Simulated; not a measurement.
# Pd4Rh2, r2SCAN with spin-orbit coupling: a self-consistent calculation at fixed positions

Program: an electronic-structure code (development build), plane waves with its own PAW datasets. The cell is a known structure type with other elements put in, at an estimated volume. It was generated, and needn't be a real material.

## Input

Lengths are in Å, energies in eV and positions fractional. Keys for the starting density, mixing and convergence are left out.

```yaml
crystal:
  lattice:
    - [4.991012, 0.0, 0.0]
    - [0.0, 5.454072, 0.0]
    - [0.0, 0.0, 3.307909]
  atoms:
    - { symbol: Pd, position: [0.25, 0.34489, 0.0], spin: 1, spin_axis: [0.0, 0.0, 1.0] }
    - { symbol: Pd, position: [0.75, 0.65511, 0.0], spin: -1, spin_axis: [0.0, 0.0, 1.0] }
    - { symbol: Pd, position: [0.75, 0.15511, 0.5], spin: 1, spin_axis: [0.0, 0.0, 1.0] }
    - { symbol: Pd, position: [0.25, 0.84489, 0.5], spin: -1, spin_axis: [0.0, 0.0, 1.0] }
    - { symbol: Rh, position: [0.0, 0.0, 0.0], spin: 1, spin_axis: [0.0, 0.0, 1.0] }
    - { symbol: Rh, position: [0.5, 0.5, 0.5], spin: -1, spin_axis: [0.0, 0.0, 1.0] }
kpoints:
  mp_grid: { grid: [4, 4, 5], shift: [0.5, 0.0, 0.5] }
magnetization:
  noncollinear: true
  spin_orbit: true
scf:
  occupations: { method: fermi_dirac, width: 0.0334 }
hamiltonian:
  pseudopotentials: { kind: paw_fr }
  xc: r2scan
basis:
  ecutwfc: 500
```

## Result

- Free energy: -40720.2029 eV per cell, -6786.7005 eV per atom (its zero depends on the PAW datasets)
- Energy extrapolated to zero smearing: -40720.1913 eV per cell
- Valence electrons: 106
- k-points at the start of the run: 24
- Spin: spinor wavefunctions, with every site's spin moment under 0.01 μB

Electrons near each atom are the smooth valence density's integral over a sphere (radii in Å: Pd 1.40, Rh 1.40). The spheres may overlap, only waves up to 11 Å⁻¹ are summed, and the values aren't ionic charges.

| Atom | Electrons |
|---|---|
| Pd 1 | 17.89 |
| Pd 2 | 17.89 |
| Pd 3 | 17.89 |
| Pd 4 | 17.89 |
| Rh 5 | 17.57 |
| Rh 6 | 17.57 |

Long-wave Fourier components of the smooth valence density, as its integral over the cell times exp(-iG·r), in electrons:

| h k l | d, Å | Re | Im |
|---|---|---|---|
| 1 1 0 | 3.682 | 24.7 | 0.00 |
| 1 -1 0 | 3.682 | 24.7 | 0.00 |
| 0 1 1 | 2.828 | -4.56 | 0.00 |
| 0 1 -1 | 2.828 | -4.56 | 0.00 |
| 1 0 1 | 2.757 | 19.8 | 0.00 |
| 1 0 -1 | 2.757 | 19.8 | 0.00 |
| 0 2 0 | 2.727 | 3.84 | 0.00 |
| 2 0 0 | 2.495 | -21.3 | 0.00 |
| 1 1 1 | 2.461 | -32.1 | 0.00 |
| 1 1 -1 | 2.461 | -32.1 | 0.00 |
| 1 -1 1 | 2.461 | 32.1 | 0.00 |
| 1 -1 -1 | 2.461 | 32.1 | 0.00 |
| 1 2 0 | 2.393 | 34.8 | 0.00 |
| 1 -2 0 | 2.393 | -34.8 | 0.00 |

This state isn't known to be the ground state.
